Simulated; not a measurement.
# UO2, PBE +U: a self-consistent calculation at fixed positions

Program: an electronic-structure code (development build), plane waves with its own PAW datasets. The cell is a known structure type with other elements put in, at an estimated volume. It was generated, and needn't be a real material.

## Input

Lengths are in Å, energies in eV and positions fractional. Keys for the starting density, mixing and convergence are left out.

```yaml
crystal:
  lattice:
    - [0.0, 2.78385495, 2.78385495]
    - [2.78385495, 0.0, 2.78385495]
    - [2.78385495, 2.78385495, 0.0]
  symmetry: { detect: false, time_reversal: true }
  atoms:
    - { symbol: U, position: [0.0, 0.0, 0.0], spin: 2.0 }
    - { symbol: O, position: [0.25, 0.25, 0.25] }
    - { symbol: O, position: [0.75, 0.75, 0.75] }
kpoints:
  mp_grid: { grid: [6, 6, 6], shift: [0.0, 0.0, 0.0] }
magnetization:
  spin_polarized: true
scf:
  occupations: { method: gaussian, width: 0.0874 }
hamiltonian:
  pseudopotentials: { kind: paw }
  xc: pbe
  hubbard:
    projectors: all-electron-ortho-atomic
    sites: [{ species: U, l: f, u_eff: 6.11 }]
basis:
  ecutwfc: 420
```

## Result

- Free energy: -15227.9537 eV per cell, -5075.9846 eV per atom (its zero depends on the PAW datasets)
- Energy extrapolated to zero smearing: -15227.9537 eV per cell
- Valence electrons: 26
- k-points at the start of the run: 112
- Spin: collinear
- Total spin moment of the cell: about 2.0 μB

Electrons near each atom are the smooth valence density's integral over a sphere (radii in Å: U 1.40, O 0.95). The spheres may overlap, only waves up to 11 Å⁻¹ are summed, and the values aren't ionic charges. The spin moments are the program's own, from other spheres that don't overlap.

| Atom | Electrons | Spin moment, μB |
|---|---|---|
| U 1 | 10.74 | 1.77 |
| O 2 | 5.73 | -0.01 |
| O 3 | 5.73 | -0.01 |

Eigenvalues of the Hubbard occupation matrices (spin up; spin down):

- U 1 5f: 0.03 0.04 0.04 0.04 0.10 1.00 1.00; 0.02 0.02 0.02 0.03 0.03 0.03 0.09

Long-wave Fourier components of the smooth valence density, as the integral over the cell of the density times exp(-iG·r), in electrons:

| h k l | d, Å | Re | Im |
|---|---|---|---|
| 0 0 1 | 3.215 | 6.09 | 0.00 |
| 0 1 0 | 3.215 | 6.08 | 0.00 |
| 1 0 0 | 3.215 | 6.08 | 0.00 |
| 1 1 1 | 3.215 | 6.09 | 0.00 |
| 0 1 1 | 2.784 | -3.91 | 0.00 |
| 1 0 1 | 2.784 | -3.91 | 0.00 |
| 1 1 0 | 2.784 | -3.91 | 0.00 |
| 1 -1 0 | 1.968 | 7.91 | 0.00 |
| 0 1 -1 | 1.968 | 7.85 | 0.00 |
| 1 0 -1 | 1.968 | 7.85 | 0.00 |
| 1 2 1 | 1.968 | 7.85 | 0.00 |
| 2 1 1 | 1.968 | 7.85 | 0.00 |
| 1 1 2 | 1.968 | 7.99 | 0.00 |
| 0 1 2 | 1.679 | 0.89 | 0.00 |

This state isn't known to be the ground state. An open f shell has many self-consistent states, and a run often ends in a higher one.
